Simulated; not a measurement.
# S6P2Tl2, r2SCAN: a self-consistent calculation at fixed positions

Program: an electronic-structure code (development build), plane waves with its own PAW datasets. The cell matches entry 7222697 of the Crystallography Open Database, at 1.030 times its volume per atom.

## Input

Lengths are in Å, energies in eV and positions fractional. Keys for the starting density, mixing and convergence are left out.

```yaml
crystal:
  lattice:
    - [0.0, 6.959025, 0.0]
    - [4.00457, -3.479513, 4.553355]
    - [4.00457, 3.479513, -4.553355]
  atoms:
    - { symbol: S, position: [0.5, 0.3051, 0.3051] }
    - { symbol: S, position: [0.5, 0.6949, 0.6949] }
    - { symbol: P, position: [0.3372, 0.3372, 0.6628] }
    - { symbol: P, position: [0.6628, 0.6628, 0.3372] }
    - { symbol: Tl, position: [0.0, 0.7351, 0.7351] }
    - { symbol: Tl, position: [0.0, 0.2649, 0.2649] }
    - { symbol: S, position: [0.4647, 0.222, 0.778] }
    - { symbol: S, position: [0.9793, 0.222, 0.778] }
    - { symbol: S, position: [0.5353, 0.778, 0.222] }
    - { symbol: S, position: [0.0207, 0.778, 0.222] }
kpoints:
  mp_grid: { grid: [3, 3, 3], shift: [0.0, 0.5, 0.5] }
magnetization:
  spin_polarized: false
scf:
  occupations: { method: cold, width: 0.0103 }
  lower_state_search: "off"
hamiltonian:
  pseudopotentials: { kind: paw }
  xc: r2scan
basis:
  ecutwfc: 500
```

## Result

- Free energy: -29874.5934 eV per cell, -2987.4593 eV per atom (its zero depends on the PAW datasets)
- Energy extrapolated to zero smearing: -29874.5934 eV per cell
- Valence electrons: 72
- k-points at the start of the run: 8
- Spin: not polarised

Electrons near each atom are the smooth valence density's integral over a sphere (radii in Å: S 1.32, P 1.39, Tl 1.40). The spheres may overlap, only waves up to 11 Å⁻¹ are summed, and the values aren't ionic charges.

| Atom | Electrons |
|---|---|
| S 1 | 5.46 |
| S 2 | 5.46 |
| P 3 | 5.52 |
| P 4 | 5.52 |
| Tl 5 | 11.11 |
| Tl 6 | 11.11 |
| S 7 | 5.44 |
| S 8 | 5.44 |
| S 9 | 5.44 |
| S 10 | 5.44 |

Long-wave Fourier components of the smooth valence density, as its integral over the cell times exp(-iG·r), in electrons:

| h k l | d, Å | Re | Im |
|---|---|---|---|
| 0 0 1 | 6.014 | -5.76 | 0.00 |
| 0 1 0 | 6.014 | -5.76 | 0.00 |
| 1 -1 1 | 5.529 | 8.13 | 0.00 |
| 1 0 0 | 5.529 | 8.13 | 0.00 |
| 1 0 1 | 5.253 | 8.90 | 0.00 |
| 1 -1 0 | 5.253 | 8.90 | 0.00 |
| 0 1 -1 | 4.553 | 8.68 | 0.00 |
| 0 1 1 | 4.005 | -2.65 | 0.00 |
| 2 -1 1 | 3.479 | 13.0 | 0.00 |
| 1 0 -1 | 3.441 | -1.84 | 0.00 |
| 1 1 0 | 3.441 | -1.84 | 0.00 |
| 1 -2 1 | 3.441 | -1.84 | 0.00 |
| 1 -1 2 | 3.441 | -1.84 | 0.00 |
| 1 0 2 | 3.243 | -12.0 | 0.00 |

This state isn't known to be the ground state.
